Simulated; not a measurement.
# Mg2Fe4O8, r2SCAN: a self-consistent calculation at fixed positions

Program: an electronic-structure code (development build), plane waves with its own PAW datasets. The cell is a slab in vacuum. It was generated, and needn't be a real material.

## Input

Lengths are in Å, energies in eV and positions fractional. Keys for the starting density, mixing and convergence are left out.

```yaml
crystal:
  lattice:
    - [8.439013, 0.0, 0.0]
    - [-0.070312, -6.031558, 0.0]
    - [0.0, 0.0, 18.76358]
  atoms:
    - { symbol: Mg, position: [0.378872, 0.399118, 0.122683] }
    - { symbol: Mg, position: [0.622774, 0.9007, 0.115221] }
    - { symbol: Fe, position: [0.021139, 0.613831, 0.122051] }
    - { symbol: Fe, position: [0.749473, 0.357618, 0.028337] }
    - { symbol: Fe, position: [0.263844, 0.895467, 0.046156] }
    - { symbol: Fe, position: [0.991352, 0.139008, 0.122828] }
    - { symbol: O, position: [0.752819, 0.12872, 0.126312] }
    - { symbol: O, position: [0.00471, 0.879591, 0.026553] }
    - { symbol: O, position: [0.018681, 0.382163, 0.028527] }
    - { symbol: O, position: [0.24309, 0.618737, 0.119531] }
    - { symbol: O, position: [0.505328, 0.847388, 0.037715] }
    - { symbol: O, position: [0.248513, 0.156397, 0.121124] }
    - { symbol: O, position: [0.745318, 0.642035, 0.125391] }
    - { symbol: O, position: [0.492364, 0.385061, 0.033131] }
kpoints:
  mp_grid: { grid: [2, 3, 1], shift: [0.5, 0.0, 0.0] }
magnetization:
  spin_polarized: false
scf:
  occupations: { method: fermi_dirac }
  lower_state_search: "off"
hamiltonian:
  pseudopotentials: { kind: paw }
  xc: r2scan
basis:
  ecutwfc: 500
```

## Result

- Free energy: -26321.3147 eV per cell, -1880.0939 eV per atom (its zero depends on the PAW datasets)
- Energy extrapolated to zero smearing: -26320.9671 eV per cell
- Valence electrons: 132
- k-points at the start of the run: 3
- Spin: not polarised

Electrons near each atom are the smooth valence density's integral over a sphere (radii in Å: Mg 1.40, Fe 1.40, O 0.95). The spheres may overlap, only waves up to 11 Å⁻¹ are summed, and the values aren't ionic charges.

| Atom | Electrons |
|---|---|
| Mg 1 | 10.20 |
| Mg 2 | 10.41 |
| Fe 3 | 15.25 |
| Fe 4 | 14.77 |
| Fe 5 | 15.06 |
| Fe 6 | 15.09 |
| O 7 | 5.62 |
| O 8 | 5.33 |
| O 9 | 5.35 |
| O 10 | 5.68 |
| O 11 | 5.52 |
| O 12 | 5.60 |
| O 13 | 5.49 |
| O 14 | 5.44 |

Long-wave Fourier components of the smooth valence density, as the integral over the cell of the density times exp(-iG·r), in electrons:

| h k l | d, Å | Re | Im |
|---|---|---|---|
| 0 0 1 | 18.764 | 108 | -63.9 |
| 0 0 2 | 9.382 | 52.0 | -95.6 |
| 1 0 0 | 8.438 | 15.5 | -1.95 |
| 1 0 1 | 7.696 | 8.22 | -12.3 |
| 1 0 -1 | 7.696 | 12.8 | 9.57 |
| 1 0 2 | 6.274 | -4.98 | -14.3 |
| 1 0 -2 | 6.274 | 3.22 | 14.8 |
| 0 0 3 | 6.255 | -5.33 | -83.4 |
| 0 1 0 | 6.032 | -0.97 | -3.64 |
| 0 1 1 | 5.742 | -1.53 | -2.74 |
| 0 1 -1 | 5.742 | 0.48 | -3.23 |
| 0 1 2 | 5.074 | -0.51 | -2.05 |
| 0 1 -2 | 5.074 | 1.18 | -1.24 |
| 1 0 3 | 5.025 | -16.0 | -6.02 |

This state isn't known to be the ground state. Spin polarisation was switched off, and a magnetic state may lie much lower.
